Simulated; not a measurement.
# Se4Sc4, PBE: a self-consistent calculation at fixed positions

Program: an electronic-structure code (development build), plane waves with its own PAW datasets. The cell is strained, with displaced atoms. It was generated, and needn't be a real material.

## Input

Lengths are in Å, energies in eV and positions fractional. Keys for the starting density, mixing and convergence are left out.

```yaml
crystal:
  lattice:
    - [-5.16584, 0.067427, 0.018335]
    - [-0.018335, -0.189955, 5.527207]
    - [-2.659514, 5.615612, 2.582816]
  atoms:
    - { symbol: Se, position: [0.257994, 0.269431, 0.485823] }
    - { symbol: Se, position: [0.687534, 0.693644, 0.533513] }
    - { symbol: Se, position: [0.9822, 0.524025, 0.967718] }
    - { symbol: Se, position: [0.418337, 0.973625, 0.061717] }
    - { symbol: Sc, position: [0.872348, 0.006972, 0.048243] }
    - { symbol: Sc, position: [0.441204, 0.488059, 0.020151] }
    - { symbol: Sc, position: [0.276142, 0.759505, 0.51218] }
    - { symbol: Sc, position: [0.722019, 0.254448, 0.536551] }
kpoints:
  mp_grid: { grid: [4, 4, 3], shift: [0.0, 0.5, 0.0] }
magnetization:
  spin_polarized: false
scf:
  occupations: { method: fermi_dirac }
  lower_state_search: "off"
hamiltonian:
  pseudopotentials: { kind: paw }
  xc: pbe
basis:
  ecutwfc: 420
```

## Result

- Free energy: -30429.4700 eV per cell, -3803.6837 eV per atom (its zero depends on the PAW datasets)
- Energy extrapolated to zero smearing: -30429.3701 eV per cell
- Valence electrons: 108
- k-points at the start of the run: 24
- Spin: not polarised

Electrons near each atom are the smooth valence density's integral over a sphere (radii in Å: Se 1.40, Sc 1.40). The spheres may overlap, only waves up to 11 Å⁻¹ are summed, and the values aren't ionic charges.

| Atom | Electrons |
|---|---|
| Se 1 | 15.27 |
| Se 2 | 15.47 |
| Se 3 | 15.27 |
| Se 4 | 15.36 |
| Sc 5 | 9.70 |
| Sc 6 | 9.70 |
| Sc 7 | 9.98 |
| Sc 8 | 9.70 |

Long-wave Fourier components of the smooth valence density, as the integral over the cell of the density times exp(-iG·r), in electrons:

| h k l | d, Å | Re | Im |
|---|---|---|---|
| 0 0 1 | 5.666 | -1.21 | -1.91 |
| 0 1 0 | 5.099 | -6.24 | 2.56 |
| 0 1 1 | 4.833 | 2.62 | -6.33 |
| 1 0 1 | 4.745 | 2.18 | 4.56 |
| 1 0 0 | 4.655 | -9.09 | -3.11 |
| 1 1 1 | 3.786 | -1.90 | 8.35 |
| 1 -1 0 | 3.755 | -1.59 | 1.02 |
| 1 -1 1 | 3.228 | -18.5 | -1.32 |
| 0 1 -1 | 3.220 | 6.21 | 11.8 |
| 1 1 0 | 3.189 | -15.8 | -5.52 |
| 1 1 2 | 3.108 | -18.2 | -8.82 |
| 1 0 2 | 3.086 | 0.35 | 9.09 |
| 1 -1 -1 | 3.041 | -20.2 | 0.45 |
| 0 1 2 | 3.023 | -3.17 | -11.2 |

This state isn't known to be the ground state.
